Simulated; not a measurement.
# Ir5SiHf2B8, r2SCAN: a self-consistent calculation at fixed positions

Program: an electronic-structure code (development build), plane waves with its own PAW datasets. The cell is a crystal's, with a point defect. It was generated, and needn't be a real material.

## Input

Lengths are in Å, energies in eV and positions fractional. Keys for the starting density, mixing and convergence are left out.

```yaml
crystal:
  lattice:
    - [7.372505, 0.024237, 0.033358]
    - [-3.665263, 6.361241, 0.090139]
    - [0.01541, 0.056981, 3.422207]
  atoms:
    - { symbol: Ir, position: [0.06284, 0.330455, 0.228946] }
    - { symbol: Ir, position: [0.749245, 0.092989, 0.726031] }
    - { symbol: Ir, position: [0.685178, 0.757733, 0.224212] }
    - { symbol: Si, position: [0.922017, 0.670338, 0.748803] }
    - { symbol: Ir, position: [0.231976, 0.921168, 0.264029] }
    - { symbol: Ir, position: [0.315946, 0.232237, 0.692322] }
    - { symbol: Hf, position: [0.332591, 0.671636, 0.758955] }
    - { symbol: Hf, position: [0.672797, 0.346969, 0.246176] }
    - { symbol: B, position: [0.010495, 0.004805, 0.006242] }
    - { symbol: B, position: [0.997081, 0.006423, 0.482189] }
    - { symbol: B, position: [0.392674, 0.441742, 0.220478] }
    - { symbol: B, position: [0.939094, 0.385707, 0.781829] }
    - { symbol: B, position: [0.574581, 0.960838, 0.285879] }
    - { symbol: B, position: [0.623003, 0.57156, 0.755827] }
    - { symbol: B, position: [0.043393, 0.604306, 0.266253] }
    - { symbol: B, position: [0.418357, 0.02949, 0.764251] }
kpoints:
  mp_grid: { grid: [3, 3, 5], shift: [0.5, 0.5, 0.5] }
magnetization:
  spin_polarized: false
scf:
  occupations: { method: fermi_dirac }
  lower_state_search: "off"
hamiltonian:
  pseudopotentials: { kind: paw }
  xc: r2scan
basis:
  ecutwfc: 500
```

## Result

- Free energy: -93103.6380 eV per cell, -5818.9774 eV per atom (its zero depends on the PAW datasets)
- Energy extrapolated to zero smearing: -93103.5631 eV per cell
- Valence electrons: 165
- k-points at the start of the run: 23
- Spin: not polarised

Electrons near each atom are the smooth valence density's integral over a sphere (radii in Å: Ir 1.40, Si 1.40, Hf 1.40, B 1.15). The spheres may overlap, only waves up to 11 Å⁻¹ are summed, and the values aren't ionic charges.

| Atom | Electrons |
|---|---|
| Ir 1 | 16.84 |
| Ir 2 | 16.92 |
| Ir 3 | 16.73 |
| Si 4 | 4.28 |
| Ir 5 | 16.86 |
| Ir 6 | 16.73 |
| Hf 7 | 24.28 |
| Hf 8 | 24.40 |
| B 9 | 3.43 |
| B 10 | 3.45 |
| B 11 | 3.24 |
| B 12 | 3.79 |
| B 13 | 3.49 |
| B 14 | 3.37 |
| B 15 | 3.47 |
| B 16 | 3.52 |

Long-wave Fourier components of the smooth valence density, as its integral over the cell times exp(-iG·r), in electrons:

| h k l | d, Å | Re | Im |
|---|---|---|---|
| 1 0 0 | 6.399 | -14.8 | -3.58 |
| 0 1 0 | 6.371 | -3.78 | -10.0 |
| 1 -1 0 | 6.364 | -11.2 | 8.41 |
| 1 1 0 | 3.690 | 19.0 | -10.5 |
| 2 -1 0 | 3.686 | 3.07 | 7.82 |
| 1 -2 0 | 3.670 | 20.3 | -5.76 |
| 0 0 1 | 3.421 | -1.54 | -10.6 |
| 2 0 0 | 3.199 | -39.2 | -8.03 |
| 0 2 0 | 3.185 | -25.0 | 7.39 |
| 2 -2 0 | 3.182 | -21.7 | -6.98 |
| 0 1 1 | 3.057 | -13.0 | 10.7 |
| 1 0 1 | 3.048 | 24.1 | -7.31 |
| 1 -1 -1 | 3.024 | 25.1 | 6.64 |
| 1 -1 1 | 3.002 | -27.0 | 0.70 |

This state isn't known to be the ground state.
